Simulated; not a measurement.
# RuO3La, LDA with spin-orbit coupling: a self-consistent calculation at fixed positions

Program: an electronic-structure code (development build), plane waves with its own PAW datasets. The cell is a known structure type with other elements put in, at an estimated volume. It was generated, and needn't be a real material.

## Input

Lengths are in Å, energies in eV and positions fractional. Keys for the starting density, mixing and convergence are left out.

```yaml
crystal:
  lattice:
    - [3.89919086, 0.0, 0.0]
    - [0.0, 3.89919086, 0.0]
    - [0.0, 0.0, 3.89919086]
  atoms:
    - { symbol: Ru, position: [0.5, 0.5, 0.5], spin: 2, spin_axis: [0.0, 0.0, 1.0] }
    - { symbol: O, position: [0.5, 0.5, 0.0] }
    - { symbol: O, position: [0.0, 0.5, 0.5] }
    - { symbol: O, position: [0.5, 0.0, 0.5] }
    - { symbol: La, position: [0.0, 0.0, 0.0] }
kpoints:
  mp_grid: { grid: [5, 5, 5], shift: [0.5, 0.5, 0.5] }
magnetization:
  noncollinear: true
  spin_orbit: true
scf:
  occupations: { method: fermi_dirac, width: 0.1076 }
hamiltonian:
  pseudopotentials: { kind: paw_fr }
  xc: lda
basis:
  ecutwfc: 420
```

## Result

- Free energy: -13509.8432 eV per cell, -2701.9686 eV per atom (its zero depends on the PAW datasets)
- Energy extrapolated to zero smearing: -13509.7868 eV per cell
- Valence electrons: 45
- k-points at the start of the run: 18
- Spin: spinor wavefunctions, with every site's spin moment under 0.01 μB

Electrons near each atom are the smooth valence density's integral over a sphere (radii in Å: Ru 1.40, O 0.95, La 1.40). The spheres may overlap, only waves up to 11 Å⁻¹ are summed, and the values aren't ionic charges.

| Atom | Electrons |
|---|---|
| Ru 1 | 16.24 |
| O 2 | 5.75 |
| O 3 | 5.75 |
| O 4 | 5.75 |
| La 5 | 8.13 |

Long-wave Fourier components of the smooth valence density, as its integral over the cell times exp(-iG·r), in electrons:

| h k l | d, Å | Re | Im |
|---|---|---|---|
| 0 0 1 | 3.899 | -10.9 | 0.00 |
| 0 1 0 | 3.899 | -10.9 | 0.00 |
| 1 0 0 | 3.899 | -10.9 | 0.00 |
| 0 1 1 | 2.757 | 8.04 | 0.00 |
| 0 1 -1 | 2.757 | 8.04 | 0.00 |
| 1 0 1 | 2.757 | 8.04 | 0.00 |
| 1 0 -1 | 2.757 | 8.04 | 0.00 |
| 1 1 0 | 2.757 | 8.04 | 0.00 |
| 1 -1 0 | 2.757 | 8.04 | 0.00 |
| 1 1 1 | 2.251 | 5.64 | 0.00 |
| 1 1 -1 | 2.251 | 5.64 | 0.00 |
| 1 -1 1 | 2.251 | 5.64 | 0.00 |
| 1 -1 -1 | 2.251 | 5.64 | 0.00 |
| 0 0 2 | 1.950 | 15.4 | 0.00 |

This state isn't known to be the ground state.
